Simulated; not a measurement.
# O4Ga2Li2, r2SCAN: a self-consistent calculation at fixed positions

Program: an electronic-structure code (development build), plane waves with its own PAW datasets. The cell is strained, with displaced atoms. It was generated, and needn't be a real material.

## Input

Lengths are in Å, energies in eV and positions fractional. Keys for the starting density, mixing and convergence are left out.

```yaml
crystal:
  lattice:
    - [4.249158, 2.549746, 0.095293]
    - [-1.380679, 2.4879, 0.033382]
    - [1.467657, 0.943362, 4.838017]
  atoms:
    - { symbol: O, position: [0.242955, 0.537383, 0.743926] }
    - { symbol: O, position: [0.751266, 0.960786, 0.736564] }
    - { symbol: O, position: [0.234212, 0.978912, 0.316917] }
    - { symbol: O, position: [0.727672, 0.55437, 0.227478] }
    - { symbol: Ga, position: [0.013124, 0.437829, 0.515129] }
    - { symbol: Ga, position: [0.547334, 0.922199, 0.508401] }
    - { symbol: Li, position: [0.944556, 0.03973, 0.989815] }
    - { symbol: Li, position: [0.531122, 0.459197, 0.962623] }
kpoints:
  mp_grid: { grid: [4, 6, 4], shift: [0.5, 0.5, 0.5] }
magnetization:
  spin_polarized: false
scf:
  occupations: { method: cold, width: 0.1318 }
  lower_state_search: "off"
hamiltonian:
  pseudopotentials: { kind: paw }
  xc: r2scan
basis:
  ecutwfc: 500
```

## Result

- Free energy: -10269.6971 eV per cell, -1283.7121 eV per atom (its zero depends on the PAW datasets)
- Energy extrapolated to zero smearing: -10269.6971 eV per cell
- Valence electrons: 56
- k-points at the start of the run: 48
- Spin: not polarised

Electrons near each atom are the smooth valence density's integral over a sphere (radii in Å: O 0.95, Ga 1.40, Li 1.40). The spheres may overlap, only waves up to 11 Å⁻¹ are summed, and the values aren't ionic charges.

| Atom | Electrons |
|---|---|
| O 1 | 5.80 |
| O 2 | 5.91 |
| O 3 | 5.85 |
| O 4 | 5.81 |
| Ga 5 | 13.36 |
| Ga 6 | 13.43 |
| Li 7 | 3.98 |
| Li 8 | 3.83 |

Long-wave Fourier components of the smooth valence density, as the integral over the cell of the density times exp(-iG·r), in electrons:

| h k l | d, Å | Re | Im |
|---|---|---|---|
| 0 0 1 | 4.803 | -19.1 | 2.72 |
| 1 0 0 | 4.628 | 0.42 | 3.34 |
| 1 0 1 | 4.153 | -0.50 | 2.24 |
| 1 0 -1 | 2.862 | -0.82 | 0.83 |
| 0 1 0 | 2.843 | -0.15 | 4.04 |
| 1 0 2 | 2.532 | 4.78 | 0.62 |
| 0 1 1 | 2.471 | -1.80 | -2.21 |
| 2 0 1 | 2.455 | -11.3 | 7.42 |
| 1 1 0 | 2.449 | -12.3 | -3.69 |
| 0 1 -1 | 2.423 | -2.02 | -1.19 |
| 0 0 2 | 2.401 | 5.09 | -0.54 |
| 1 -1 0 | 2.397 | -8.21 | 9.60 |
| 1 1 1 | 2.392 | 3.87 | 3.86 |
| 2 0 0 | 2.314 | 2.36 | -7.23 |

This state isn't known to be the ground state.
